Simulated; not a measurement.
# GdCo5, PBE: a self-consistent calculation at fixed positions

Program: an electronic-structure code (development build), plane waves with its own PAW datasets. The cell is a known structure type with other elements put in, then strained and with its atoms displaced. It was generated, and needn't be a real material.

## Input

Lengths are in Å, energies in eV and positions fractional. Keys for the starting density, mixing and convergence are left out.

```yaml
crystal:
  lattice:
    - [5.111076, 0.001551, 0.018155]
    - [-2.554195, 4.450004, -0.009489]
    - [0.014459, -0.000379, 4.095497]
  atoms:
    - { symbol: Gd, position: [0.065107, 0.03707, 0.974924] }
    - { symbol: Co, position: [0.321976, 0.652835, 0.942623] }
    - { symbol: Co, position: [0.66324, 0.337725, 0.06063] }
    - { symbol: Co, position: [0.500968, 0.972119, 0.470417] }
    - { symbol: Co, position: [0.511228, 0.504405, 0.494623] }
    - { symbol: Co, position: [0.98126, 0.480738, 0.514707] }
kpoints:
  mp_grid: { grid: [4, 4, 5], shift: [0.0, 0.0, 0.0] }
magnetization:
  spin_polarized: false
scf:
  occupations: { method: fermi_dirac }
  lower_state_search: "off"
hamiltonian:
  pseudopotentials: { kind: paw }
  xc: pbe
basis:
  ecutwfc: 420
```

## Result

- Free energy: -34954.4402 eV per cell, -5825.7400 eV per atom (its zero depends on the PAW datasets)
- Energy extrapolated to zero smearing: -34953.8300 eV per cell
- Valence electrons: 103
- k-points at the start of the run: 42
- Spin: not polarised

Electrons near each atom are the smooth valence density's integral over a sphere (radii in Å: Gd 1.40, Co 1.39). The spheres may overlap, only waves up to 11 Å⁻¹ are summed, and the values aren't ionic charges.

| Atom | Electrons |
|---|---|
| Gd 1 | 15.85 |
| Co 2 | 16.68 |
| Co 3 | 16.71 |
| Co 4 | 16.64 |
| Co 5 | 16.73 |
| Co 6 | 16.69 |

Long-wave Fourier components of the smooth valence density, as its integral over the cell times exp(-iG·r), in electrons:

| h k l | d, Å | Re | Im |
|---|---|---|---|
| 0 1 0 | 4.451 | -17.6 | -2.46 |
| 1 0 0 | 4.434 | -16.2 | -3.26 |
| 1 -1 0 | 4.431 | -14.8 | -0.57 |
| 0 0 1 | 4.095 | -3.02 | -0.02 |
| 1 0 1 | 3.017 | 19.4 | -1.29 |
| 1 -1 1 | 3.017 | 3.91 | -1.36 |
| 0 1 -1 | 3.014 | 16.8 | -2.20 |
| 0 1 1 | 3.013 | 3.36 | -5.24 |
| 1 0 -1 | 2.999 | 2.17 | -13.1 |
| 1 -1 -1 | 2.998 | 18.7 | -5.96 |
| 1 1 0 | 2.567 | 18.9 | -9.44 |
| 1 -2 0 | 2.565 | 21.0 | 3.00 |
| 2 -1 0 | 2.555 | 18.8 | -5.65 |
| 0 2 0 | 2.225 | 28.7 | 1.59 |

This state isn't known to be the ground state.
